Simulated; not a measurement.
# S4Ag4Fe4, r2SCAN +U: a self-consistent calculation at fixed positions

Program: an electronic-structure code (development build), plane waves with its own PAW datasets. The cell is a known structure type with other elements put in, at an estimated volume. It was generated, and needn't be a real material.

## Input

Lengths are in Å, energies in eV and positions fractional. Keys for the starting density, mixing and convergence are left out.

```yaml
crystal:
  lattice:
    - [3.99612179, 0.0, 0.0]
    - [1.9980609, -3.27760767, -7.8642902]
    - [1.9980609, 3.27760767, -7.8642902]
  atoms:
    - { symbol: S, position: [0.125, 0.075, 0.675] }
    - { symbol: S, position: [0.625, 0.575, 0.175] }
    - { symbol: S, position: [0.375, 0.425, 0.825] }
    - { symbol: S, position: [0.875, 0.925, 0.325] }
    - { symbol: Ag, position: [0.0, 0.0, 0.0] }
    - { symbol: Ag, position: [0.5, 0.5, 0.5] }
    - { symbol: Ag, position: [0.25, 0.75, 0.75] }
    - { symbol: Ag, position: [0.75, 0.25, 0.25] }
    - { symbol: Fe, position: [0.125, 0.415, 0.335], spin: 3.0 }
    - { symbol: Fe, position: [0.625, 0.915, 0.835], spin: -3.0 }
    - { symbol: Fe, position: [0.375, 0.085, 0.165], spin: 3.0 }
    - { symbol: Fe, position: [0.875, 0.585, 0.665], spin: -3.0 }
kpoints:
  mp_grid: { grid: [5, 3, 3], shift: [0.0, 0.0, 0.0] }
magnetization:
  spin_polarized: true
scf:
  occupations: { method: fermi_dirac }
  lower_state_search: "off"
hamiltonian:
  pseudopotentials: { kind: paw }
  xc: r2scan
  hubbard: { projectors: atomic, sites: [{ species: Fe, l: d, u_eff: 6.09 }] }
basis:
  ecutwfc: 500
```

## Result

- Free energy: -51973.8928 eV per cell, -4331.1577 eV per atom (its zero depends on the PAW datasets)
- Valence electrons: 164
- Spin: collinear
- Total spin moment of the cell: about 0.0 μB

Electrons near each atom are the smooth valence density's integral over a sphere (radii in Å: S 1.32, Ag 1.40, Fe 1.40). The spheres may overlap, only waves up to 11 Å⁻¹ are summed, and the values aren't ionic charges. The spin moments are the program's own, from other spheres that don't overlap.

| Atom | Electrons | Spin moment, μB |
|---|---|---|
| S 1 | 5.78 | -0.01 |
| S 2 | 5.78 | 0.01 |
| S 3 | 5.78 | -0.01 |
| S 4 | 5.78 | 0.01 |
| Ag 5 | 18.21 | 0.00 |
| Ag 6 | 18.21 | 0.00 |
| Ag 7 | 18.21 | 0.00 |
| Ag 8 | 18.21 | 0.00 |
| Fe 9 | 15.78 | 2.66 |
| Fe 10 | 15.78 | -2.66 |
| Fe 11 | 15.78 | 2.66 |
| Fe 12 | 15.78 | -2.66 |

Long-wave Fourier components of the smooth valence density, as its integral over the cell times exp(-iG·r), in electrons:

| h k l | d, Å | Re | Im |
|---|---|---|---|
| 0 2 2 | 3.932 | -7.69 | 0.00 |
| 1 0 1 | 3.412 | 11.4 | 0.00 |
| 1 1 0 | 3.412 | 11.4 | 0.00 |
| 0 1 -1 | 3.278 | 86.1 | 0.00 |
| 1 0 -1 | 3.130 | 0.88 | 0.00 |
| 1 1 2 | 3.130 | 0.88 | 0.00 |
| 1 2 1 | 3.130 | -0.88 | 0.00 |
| 1 -1 0 | 3.130 | -0.88 | 0.00 |
| 0 0 2 | 3.025 | -28.4 | 0.00 |
| 0 2 0 | 3.025 | 28.4 | 0.00 |
| 1 -1 -2 | 2.577 | 82.7 | 0.00 |
| 1 2 3 | 2.577 | 82.7 | 0.00 |
| 1 3 2 | 2.577 | 82.7 | 0.00 |
| 1 -2 -1 | 2.577 | 82.7 | 0.00 |

This state isn't known to be the ground state.
